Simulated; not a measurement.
# CrN, r2SCAN: a self-consistent calculation at fixed positions

Program: an electronic-structure code (development build), plane waves with its own PAW datasets. The cell is a known structure type with other elements put in, at an estimated volume. It was generated, and needn't be a real material.

## Input

Lengths are in Å, energies in eV and positions fractional. Keys for the starting density, mixing and convergence are left out.

```yaml
crystal:
  lattice:
    - [0.0, 2.07566407, 2.07566407]
    - [2.07566407, 0.0, 2.07566407]
    - [2.07566407, 2.07566407, 0.0]
  atoms:
    - { symbol: Cr, position: [0.0, 0.0, 0.0], spin: 3.0 }
    - { symbol: "N", position: [0.5, 0.5, 0.5] }
kpoints:
  mp_grid: { grid: [7, 7, 7], shift: [0.0, 0.0, 0.0] }
magnetization:
  spin_polarized: true
scf:
  occupations: { method: fermi_dirac }
hamiltonian:
  pseudopotentials: { kind: paw }
  xc: r2scan
basis:
  ecutwfc: 500
```

## Result

- Free energy: -3769.0054 eV per cell, -1884.5027 eV per atom (its zero depends on the PAW datasets)
- Energy extrapolated to zero smearing: -3768.9923 eV per cell
- Valence electrons: 19
- k-points at the start of the run: 20
- Spin: collinear
- Total spin moment of the cell: about 2.9 μB

Electrons near each atom are the smooth valence density's integral over a sphere (radii in Å: Cr 1.40, N 1.02). The spheres may overlap, only waves up to 11 Å⁻¹ are summed, and the values aren't ionic charges. The spin moments are the program's own, from other spheres that don't overlap.

| Atom | Electrons | Spin moment, μB |
|---|---|---|
| Cr 1 | 14.00 | 2.46 |
| N 2 | 5.08 | 0.04 |

Long-wave Fourier components of the smooth valence density, as its integral over the cell times exp(-iG·r), in electrons:

| h k l | d, Å | Re | Im |
|---|---|---|---|
| 0 0 1 | 2.397 | 5.15 | 0.00 |
| 0 1 0 | 2.397 | 5.15 | 0.00 |
| 1 0 0 | 2.397 | 5.15 | 0.00 |
| 1 1 1 | 2.397 | 5.15 | 0.00 |
| 0 1 1 | 2.076 | 9.14 | 0.00 |
| 1 0 1 | 2.076 | 9.14 | 0.00 |
| 1 1 0 | 2.076 | 9.14 | 0.00 |
| 0 1 -1 | 1.468 | 5.30 | 0.00 |
| 1 0 -1 | 1.468 | 5.30 | 0.00 |
| 1 1 2 | 1.468 | 5.30 | 0.00 |
| 1 2 1 | 1.468 | 5.30 | 0.00 |
| 1 -1 0 | 1.468 | 5.30 | 0.00 |
| 2 1 1 | 1.468 | 5.30 | 0.00 |
| 0 1 2 | 1.252 | 2.62 | 0.00 |

This state isn't known to be the ground state.
